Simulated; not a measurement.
# Pb2I2F2, Hartree-Fock: a self-consistent calculation at fixed positions

Program: an electronic-structure code (development build), plane waves with its own PAW datasets. The cell matches entry 2200401 of the Crystallography Open Database, at 1.032 times its volume per atom.

## Input

Lengths are in Å, energies in eV and positions fractional. Keys for the starting density, mixing and convergence are left out.

```yaml
crystal:
  lattice:
    - [4.282662, 0.0, 0.0]
    - [0.0, 4.282662, 0.0]
    - [0.0, 0.0, 8.893998]
  atoms:
    - { symbol: Pb, position: [0.25, 0.25, 0.16392] }
    - { symbol: Pb, position: [0.75, 0.75, 0.83608] }
    - { symbol: I, position: [0.25, 0.25, 0.66297] }
    - { symbol: I, position: [0.75, 0.75, 0.33703] }
    - { symbol: F, position: [0.75, 0.25, 0.0] }
    - { symbol: F, position: [0.25, 0.75, 0.0] }
kpoints:
  mp_grid: { grid: [3, 3, 1], shift: [0, 0, 0] }
magnetization:
  spin_polarized: false
scf:
  occupations: { method: fermi_dirac }
hamiltonian:
  pseudopotentials: { kind: paw }
  xc: hf
basis:
  ecutwfc: 420
```

## Result

The hybrid ran on the mesh above. Its free energy and density were then corrected to a 4×4×2 mesh, by adding the change that a PBE run showed between the two meshes.

- Free energy: -40047.1969 eV per cell, -6674.5328 eV per atom (its zero depends on the PAW datasets)
- Valence electrons: 76
- k-points at the start of the run: 3
- Spin: not polarised

Electrons near each atom are the smooth valence density's integral over a sphere (radii in Å: Pb 1.40, I 1.40, F 0.96). The spheres may overlap, only waves up to 11 Å⁻¹ are summed, and the values aren't ionic charges.

| Atom | Electrons |
|---|---|
| Pb 1 | 11.61 |
| Pb 2 | 11.61 |
| I 3 | 15.14 |
| I 4 | 15.14 |
| F 5 | 6.82 |
| F 6 | 6.82 |

Long-wave Fourier components of the smooth valence density, as its integral over the cell times exp(-iG·r), in electrons:

| h k l | d, Å | Re | Im |
|---|---|---|---|
| 0 0 1 | 8.894 | 10.2 | 0.00 |
| 0 0 2 | 4.447 | -8.70 | 0.00 |
| 0 1 1 | 3.859 | 5.30 | 0.00 |
| 0 1 -1 | 3.859 | -5.30 | 0.00 |
| 1 0 1 | 3.859 | 5.30 | 0.00 |
| 1 0 -1 | 3.859 | -5.30 | 0.00 |
| 0 1 2 | 3.085 | -31.8 | 0.00 |
| 0 1 -2 | 3.085 | 31.8 | 0.00 |
| 1 0 2 | 3.085 | -31.8 | 0.00 |
| 1 0 -2 | 3.085 | 31.8 | 0.00 |
| 1 1 0 | 3.028 | -24.0 | 0.00 |
| 1 -1 0 | 3.028 | 24.0 | 0.00 |
| 0 0 3 | 2.965 | 16.3 | 0.00 |
| 1 1 1 | 2.867 | 13.7 | 0.00 |

This state isn't known to be the ground state.
